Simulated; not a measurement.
# Fe4O12Ba4, a composed functional: a self-consistent calculation at fixed positions

Program: an electronic-structure code (development build), plane waves with its own PAW datasets. The cell is strained, with displaced atoms. It was generated, and needn't be a real material.

## Input

Lengths are in Å, energies in eV and positions fractional. Keys for the starting density, mixing and convergence are left out.

```yaml
crystal:
  lattice:
    - [4.046753, 3.966314, -3.966]
    - [-4.139033, 4.216433, 4.123839]
    - [4.155192, 0.03278, 4.107219]
  atoms:
    - { symbol: Fe, position: [0.270506, 0.276381, 0.455888], spin: 4.0 }
    - { symbol: Fe, position: [0.767985, 0.727244, 0.497679], spin: 4.0 }
    - { symbol: Fe, position: [0.495526, 0.06134, 0.041051], spin: 4.0 }
    - { symbol: Fe, position: [0.99746, 0.513545, 0.021596], spin: 4.0 }
    - { symbol: O, position: [0.36058, 0.14011, 0.257495] }
    - { symbol: O, position: [0.892344, 0.612909, 0.234918] }
    - { symbol: O, position: [0.133649, 0.385084, 0.802193] }
    - { symbol: O, position: [0.645837, 0.879756, 0.787462] }
    - { symbol: O, position: [0.358486, 0.153699, 0.740045] }
    - { symbol: O, position: [0.894353, 0.615035, 0.78113] }
    - { symbol: O, position: [0.137675, 0.395083, 0.272541] }
    - { symbol: O, position: [0.614172, 0.876712, 0.272192] }
    - { symbol: O, position: [0.005396, 0.025808, 0.445081] }
    - { symbol: O, position: [0.520681, 0.510841, 0.474741] }
    - { symbol: O, position: [0.763135, 0.243427, 0.031026] }
    - { symbol: O, position: [0.271209, 0.719291, 0.017769] }
    - { symbol: Ba, position: [0.02153, 0.024332, 0.939335] }
    - { symbol: Ba, position: [0.484562, 0.501039, 0.014703] }
    - { symbol: Ba, position: [0.770281, 0.277004, 0.48653] }
    - { symbol: Ba, position: [0.244594, 0.747315, 0.558504] }
kpoints:
  mp_grid: { grid: [3, 3, 3], shift: [0.5, 0.5, 0.0] }
magnetization:
  spin_polarized: true
scf:
  occupations: { method: fermi_dirac }
hamiltonian:
  pseudopotentials: { kind: paw }
  xc: { exchange: slater, correlation: pbe }
basis:
  ecutwfc: 420
```

## Result

- Free energy: -47003.1598 eV per cell, -2350.1580 eV per atom (its zero depends on the PAW datasets)
- Energy extrapolated to zero smearing: -47003.0378 eV per cell
- Valence electrons: 176
- k-points at the start of the run: 14
- Spin: collinear
- Total spin moment of the cell: about 6.1 μB

Electrons near each atom are the smooth valence density's integral over a sphere (radii in Å: Fe 1.40, O 0.95, Ba 1.40). The spheres may overlap, only waves up to 11 Å⁻¹ are summed, and the values aren't ionic charges. The spin moments are the program's own, from other spheres that don't overlap.

| Atom | Electrons | Spin moment, μB |
|---|---|---|
| Fe 1 | 16.53 | 2.46 |
| Fe 2 | 15.45 | 3.21 |
| Fe 3 | 15.93 | -2.98 |
| Fe 4 | 16.86 | 2.25 |
| O 5 | 5.69 | -0.01 |
| O 6 | 5.64 | 0.25 |
| O 7 | 5.50 | 0.08 |
| O 8 | 5.37 | -0.17 |
| O 9 | 5.50 | -0.03 |
| O 10 | 5.55 | 0.17 |
| O 11 | 5.57 | 0.18 |
| O 12 | 5.36 | -0.24 |
| O 13 | 5.42 | 0.05 |
| O 14 | 5.55 | 0.22 |
| O 15 | 5.53 | -0.14 |
| O 16 | 5.45 | -0.03 |
| Ba 17 | 7.42 | 0.01 |
| Ba 18 | 7.43 | 0.01 |
| Ba 19 | 7.38 | 0.01 |
| Ba 20 | 7.36 | 0.01 |

Long-wave Fourier components of the smooth valence density, as its integral over the cell times exp(-iG·r), in electrons:

| h k l | d, Å | Re | Im |
|---|---|---|---|
| 0 1 0 | 6.805 | -10.2 | -6.83 |
| 1 0 0 | 6.531 | 2.14 | -3.42 |
| 0 0 1 | 5.842 | 2.81 | -10.5 |
| 1 -1 0 | 5.750 | 1.48 | -6.26 |
| 0 1 1 | 4.438 | -5.82 | -1.86 |
| 0 1 -1 | 4.427 | 7.88 | -4.44 |
| 1 0 1 | 4.390 | 0.21 | 2.88 |
| 1 0 -1 | 4.320 | 1.95 | -6.07 |
| 1 -1 1 | 4.123 | -48.8 | 1.60 |
| 1 1 0 | 4.088 | -49.4 | 7.57 |
| 1 -1 -1 | 4.073 | -47.3 | -1.75 |
| 1 -2 0 | 3.530 | 3.43 | -0.80 |
| 2 -1 0 | 3.414 | -1.19 | -1.53 |
| 0 2 0 | 3.402 | -1.33 | -14.0 |

This state isn't known to be the ground state.
